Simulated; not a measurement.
# Pb3Ce, HSE06: a self-consistent calculation at fixed positions

Program: an electronic-structure code (development build), plane waves with its own PAW datasets. The cell matches entry 1525520 of the Crystallography Open Database, at 0.963 times its volume per atom.

## Input

Lengths are in Å, energies in eV and positions fractional. Keys for the starting density, mixing and convergence are left out.

```yaml
crystal:
  lattice:
    - [4.81272347, 0.0, 0.0]
    - [0.0, 4.81272347, 0.0]
    - [0.0, 0.0, 4.81272347]
  atoms:
    - { symbol: Pb, position: [0.0, 0.5, 0.5] }
    - { symbol: Pb, position: [0.5, 0.0, 0.5] }
    - { symbol: Pb, position: [0.5, 0.5, 0.0] }
    - { symbol: Ce, position: [0.0, 0.0, 0.0], spin: 1.0 }
kpoints:
  mp_grid: { grid: [2, 2, 2], shift: [0, 0, 0] }
magnetization:
  spin_polarized: true
scf:
  occupations: { method: fermi_dirac }
hamiltonian:
  pseudopotentials: { kind: paw }
  xc: hse06
basis:
  ecutwfc: 420
```

## Result

The hybrid ran on the mesh above. Its free energy and density were then corrected to a 4×4×4 mesh, by adding the change that a PBE run showed between the two meshes.

- Free energy: -42310.7590 eV per cell, -10577.6898 eV per atom (its zero depends on the PAW datasets)
- Valence electrons: 54
- Spin: collinear
- Total spin moment of the cell: about 0.2 μB

Electrons near each atom are the smooth valence density's integral over a sphere (radii in Å: Pb 1.40, Ce 1.40). The spheres may overlap, only waves up to 11 Å⁻¹ are summed, and the values aren't ionic charges. The spin moments are the program's own, from other spheres that don't overlap.

| Atom | Electrons | Spin moment, μB |
|---|---|---|
| Pb 1 | 12.08 | -0.08 |
| Pb 2 | 12.10 | 0.00 |
| Pb 3 | 12.08 | -0.08 |
| Ce 4 | 9.29 | 0.97 |

Long-wave Fourier components of the smooth valence density, as its integral over the cell times exp(-iG·r), in electrons:

| h k l | d, Å | Re | Im |
|---|---|---|---|
| 0 0 1 | 4.813 | -2.75 | 0.00 |
| 0 1 0 | 4.813 | -2.75 | 0.00 |
| 1 0 0 | 4.813 | -2.75 | 0.00 |
| 0 1 1 | 3.403 | -3.06 | 0.00 |
| 0 1 -1 | 3.403 | -3.06 | 0.00 |
| 1 0 1 | 3.403 | -3.04 | 0.00 |
| 1 0 -1 | 3.403 | -3.04 | 0.00 |
| 1 1 0 | 3.403 | -3.06 | 0.00 |
| 1 -1 0 | 3.403 | -3.06 | 0.00 |
| 1 1 1 | 2.779 | 24.5 | 0.00 |
| 1 1 -1 | 2.779 | 24.5 | 0.00 |
| 1 -1 1 | 2.779 | 24.5 | 0.00 |
| 1 -1 -1 | 2.779 | 24.5 | 0.00 |
| 0 0 2 | 2.406 | 19.9 | 0.00 |

This state isn't known to be the ground state. A hybrid can settle in a wrong state on a partly filled d or f shell, so these values are doubtful.
